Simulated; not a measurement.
# O6Ti2B2, r2SCAN: a self-consistent calculation at fixed positions

Program: an electronic-structure code (development build), plane waves with its own PAW datasets. The cell is a slab in vacuum. It was generated, and needn't be a real material.

## Input

Lengths are in Å, energies in eV and positions fractional. Keys for the starting density, mixing and convergence are left out.

```yaml
crystal:
  lattice:
    - [4.796301, 0.0, 0.0]
    - [-2.342668, -5.190355, 0.0]
    - [0.0, 0.0, 13.590976]
  atoms:
    - { symbol: O, position: [0.003425, 0.702665, 0.025666] }
    - { symbol: O, position: [0.820504, 0.579938, 0.225311] }
    - { symbol: O, position: [0.388034, 0.697915, 0.124789] }
    - { symbol: O, position: [0.263458, 0.135606, 0.175491] }
    - { symbol: O, position: [0.710415, 0.041735, 0.24898] }
    - { symbol: O, position: [0.799564, 0.15464, 0.097379] }
    - { symbol: Ti, position: [0.239332, 0.849556, 0.243496] }
    - { symbol: Ti, position: [0.651172, 0.418872, 0.096689] }
    - { symbol: B, position: [0.300526, 0.731183, 0.01747] }
    - { symbol: B, position: [0.930514, 0.088751, 0.181393] }
kpoints:
  mp_grid: { grid: [4, 4, 1], shift: [0.0, 0.5, 0.0] }
magnetization:
  spin_polarized: false
scf:
  occupations: { method: fermi_dirac }
  lower_state_search: "off"
hamiltonian:
  pseudopotentials: { kind: paw }
  xc: r2scan
basis:
  ecutwfc: 500
```

## Result

- Free energy: -8735.9464 eV per cell, -873.5946 eV per atom (its zero depends on the PAW datasets)
- Energy extrapolated to zero smearing: -8735.8690 eV per cell
- Valence electrons: 66
- k-points at the start of the run: 8
- Spin: not polarised

Electrons near each atom are the smooth valence density's integral over a sphere (radii in Å: O 0.95, Ti 1.40, B 1.15). The spheres may overlap, only waves up to 11 Å⁻¹ are summed, and the values aren't ionic charges.

| Atom | Electrons |
|---|---|
| O 1 | 5.81 |
| O 2 | 5.62 |
| O 3 | 5.70 |
| O 4 | 5.84 |
| O 5 | 5.88 |
| O 6 | 5.83 |
| Ti 7 | 11.26 |
| Ti 8 | 10.99 |
| B 9 | 3.62 |
| B 10 | 4.76 |

Long-wave Fourier components of the smooth valence density, as its integral over the cell times exp(-iG·r), in electrons:

| h k l | d, Å | Re | Im |
|---|---|---|---|
| 0 0 1 | 13.591 | 32.7 | -46.6 |
| 0 0 2 | 6.795 | -13.2 | -32.4 |
| 0 1 0 | 5.190 | 2.53 | 7.23 |
| 0 1 1 | 4.849 | -1.78 | -4.17 |
| 0 1 -1 | 4.849 | -8.92 | 8.31 |
| 0 0 3 | 4.530 | -11.7 | -0.03 |
| 1 0 0 | 4.372 | -0.03 | 3.98 |
| 1 -1 0 | 4.336 | -12.0 | -12.3 |
| 1 0 1 | 4.162 | 1.63 | 5.48 |
| 1 0 -1 | 4.162 | -1.85 | 2.50 |
| 1 -1 1 | 4.131 | -12.7 | 1.63 |
| 1 -1 -1 | 4.131 | 3.29 | -14.3 |
| 0 1 2 | 4.125 | -15.5 | 2.07 |
| 0 1 -2 | 4.125 | -8.45 | -5.10 |

This state isn't known to be the ground state.
